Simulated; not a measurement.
# Se10Na10Cu10, r2SCAN: a self-consistent calculation at fixed positions

Program: an electronic-structure code (development build), plane waves with its own PAW datasets. The cell is a slab in vacuum. It was generated, and needn't be a real material.

## Input

Lengths are in Å, energies in eV and positions fractional. Keys for the starting density, mixing and convergence are left out.

```yaml
crystal:
  lattice:
    - [4.151337, 0.0, 0.0]
    - [-0.010271, 4.133701, 0.0]
    - [0.0, 0.0, 45.084792]
  atoms:
    - { symbol: Se, position: [0.217693, 0.242875, 0.108] }
    - { symbol: Se, position: [0.199121, 0.222727, 0.265787] }
    - { symbol: Se, position: [0.209424, 0.16531, 0.413436] }
    - { symbol: Se, position: [0.267045, 0.278664, 0.577947] }
    - { symbol: Se, position: [0.269501, 0.226834, 0.724359] }
    - { symbol: Se, position: [0.754676, 0.754134, 0.037407] }
    - { symbol: Se, position: [0.826026, 0.725395, 0.197369] }
    - { symbol: Se, position: [0.758696, 0.777833, 0.34722] }
    - { symbol: Se, position: [0.736333, 0.738233, 0.500009] }
    - { symbol: Se, position: [0.78841, 0.710916, 0.652565] }
    - { symbol: Na, position: [0.345475, 0.252405, 0.016361] }
    - { symbol: Na, position: [0.291708, 0.238637, 0.179542] }
    - { symbol: Na, position: [0.239933, 0.223116, 0.329665] }
    - { symbol: Na, position: [0.271938, 0.211429, 0.482315] }
    - { symbol: Na, position: [0.285906, 0.220439, 0.643646] }
    - { symbol: Na, position: [0.73636, 0.742964, 0.138093] }
    - { symbol: Na, position: [0.785066, 0.76153, 0.285732] }
    - { symbol: Na, position: [0.787652, 0.811161, 0.441368] }
    - { symbol: Na, position: [0.716067, 0.746243, 0.584315] }
    - { symbol: Na, position: [0.772081, 0.719352, 0.747298] }
    - { symbol: Cu, position: [0.783227, 0.228808, 0.07541] }
    - { symbol: Cu, position: [0.662122, 0.173603, 0.229692] }
    - { symbol: Cu, position: [0.741991, 0.324821, 0.385928] }
    - { symbol: Cu, position: [0.752276, 0.275759, 0.536388] }
    - { symbol: Cu, position: [0.744937, 0.263786, 0.689779] }
    - { symbol: Cu, position: [0.240163, 0.765618, 0.075752] }
    - { symbol: Cu, position: [0.244194, 0.735434, 0.237935] }
    - { symbol: Cu, position: [0.27777, 0.691985, 0.384846] }
    - { symbol: Cu, position: [0.230087, 0.713947, 0.536267] }
    - { symbol: Cu, position: [0.258816, 0.832343, 0.686759] }
kpoints:
  mp_grid: { grid: [4, 4, 1], shift: [0.0, 0.0, 0.0] }
magnetization:
  spin_polarized: false
scf:
  occupations: { method: cold, width: 0.0166 }
  lower_state_search: "off"
hamiltonian:
  pseudopotentials: { kind: paw }
  xc: r2scan
basis:
  ecutwfc: 500
```

## Result

- Free energy: -135997.6834 eV per cell, -4533.2561 eV per atom (its zero depends on the PAW datasets)
- Energy extrapolated to zero smearing: -135997.6833 eV per cell
- Valence electrons: 440
- k-points at the start of the run: 10
- Spin: not polarised

Electrons near each atom are the smooth valence density's integral over a sphere (radii in Å: Se 1.40, Na 1.40, Cu 1.40). The spheres may overlap, only waves up to 11 Å⁻¹ are summed, and the values aren't ionic charges.

| Atom | Electrons |
|---|---|
| Se 1 | 15.15 |
| Se 2 | 15.18 |
| Se 3 | 15.22 |
| Se 4 | 15.03 |
| Se 5 | 15.12 |
| Se 6 | 15.07 |
| Se 7 | 15.13 |
| Se 8 | 15.09 |
| Se 9 | 15.15 |
| Se 10 | 15.10 |
| Na 11 | 8.20 |
| Na 12 | 8.27 |
| Na 13 | 8.27 |
| Na 14 | 8.30 |
| Na 15 | 8.38 |
| Na 16 | 8.25 |
| Na 17 | 8.34 |
| Na 18 | 8.38 |
| Na 19 | 8.35 |
| Na 20 | 8.18 |
| Cu 21 | 18.41 |
| Cu 22 | 18.42 |
| Cu 23 | 18.49 |
| Cu 24 | 18.28 |
| Cu 25 | 18.41 |
| Cu 26 | 18.38 |
| Cu 27 | 18.55 |
| Cu 28 | 18.53 |
| Cu 29 | 18.31 |
| Cu 30 | 18.47 |

Long-wave Fourier components of the smooth valence density, as its integral over the cell times exp(-iG·r), in electrons:

| h k l | d, Å | Re | Im |
|---|---|---|---|
| 0 0 1 | 45.085 | -93.8 | -82.3 |
| 0 0 2 | 22.542 | -10.0 | -92.5 |
| 0 0 3 | 15.028 | 41.2 | -43.0 |
| 0 0 4 | 11.271 | 16.9 | -2.90 |
| 0 0 5 | 9.017 | -27.6 | -25.8 |
| 0 0 6 | 7.514 | -41.0 | -126 |
| 0 0 7 | 6.441 | -38.2 | 92.4 |
| 0 0 8 | 5.636 | -3.27 | -5.52 |
| 0 0 9 | 5.009 | 1.15 | -1.63 |
| 0 0 10 | 4.508 | 3.99 | 15.5 |
| 1 0 0 | 4.151 | 3.49 | -1.54 |
| 1 0 1 | 4.134 | 0.47 | -6.02 |
| 1 0 -1 | 4.134 | 2.12 | 7.57 |
| 0 1 0 | 4.134 | 8.64 | 1.68 |

This state isn't known to be the ground state.
